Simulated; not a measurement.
# Au5Eu, r2SCAN: a self-consistent calculation at fixed positions

Program: an electronic-structure code (development build), plane waves with its own PAW datasets. The cell is strained, with displaced atoms. It was generated, and needn't be a real material.

## Input

Lengths are in Å, energies in eV and positions fractional. Keys for the starting density, mixing and convergence are left out.

```yaml
crystal:
  lattice:
    - [5.450402, 0.089623, 0.0439]
    - [-2.647585, 4.877009, 0.107405]
    - [0.03602, 0.122552, 4.45447]
  atoms:
    - { symbol: Au, position: [0.298276, 0.676195, 0.026215] }
    - { symbol: Au, position: [0.650437, 0.36084, 0.984359] }
    - { symbol: Eu, position: [0.02872, 0.069603, 0.962785] }
    - { symbol: Au, position: [0.493565, 0.957452, 0.508704] }
    - { symbol: Au, position: [0.459514, 0.477619, 0.483875] }
    - { symbol: Au, position: [0.013009, 0.554864, 0.451183] }
kpoints:
  mp_grid: { grid: [4, 4, 4], shift: [0.0, 0.0, 0.0] }
magnetization:
  spin_polarized: false
scf:
  occupations: { method: tetrahedron }
hamiltonian:
  pseudopotentials: { kind: paw }
  xc: r2scan
basis:
  ecutwfc: 500
```

## Result

- Free energy: -74590.8482 eV per cell, -12431.8080 eV per atom (its zero depends on the PAW datasets)
- Valence electrons: 112
- k-points at the start of the run: 36
- Spin: not polarised

Electrons near each atom are the smooth valence density's integral over a sphere (radii in Å: Au 1.40, Eu 1.40). The spheres may overlap, only waves up to 11 Å⁻¹ are summed, and the values aren't ionic charges.

| Atom | Electrons |
|---|---|
| Au 1 | 18.29 |
| Au 2 | 17.98 |
| Eu 3 | 14.66 |
| Au 4 | 18.06 |
| Au 5 | 18.11 |
| Au 6 | 18.23 |

Long-wave Fourier components of the smooth valence density, as the integral over the cell of the density times exp(-iG·r), in electrons:

| h k l | d, Å | Re | Im |
|---|---|---|---|
| 0 1 0 | 4.915 | -20.4 | 3.62 |
| 1 0 0 | 4.830 | -16.1 | -10.4 |
| 1 -1 0 | 4.702 | -17.1 | 0.21 |
| 0 0 1 | 4.449 | -2.28 | -3.30 |
| 0 1 1 | 3.390 | 12.1 | -0.60 |
| 1 0 1 | 3.339 | 8.53 | 0.11 |
| 1 -1 -1 | 3.253 | 8.03 | -7.33 |
| 0 1 -1 | 3.214 | 2.27 | -16.0 |
| 1 -1 1 | 3.212 | 9.93 | 3.06 |
| 1 0 -1 | 3.210 | 14.5 | 2.13 |
| 1 1 0 | 2.848 | 19.0 | 1.30 |
| 1 -2 0 | 2.769 | 15.3 | 25.7 |
| 2 -1 0 | 2.724 | 18.0 | 1.92 |
| 1 1 1 | 2.460 | 36.7 | -6.00 |

This state isn't known to be the ground state. Spin polarisation was switched off, and a magnetic state may lie much lower.
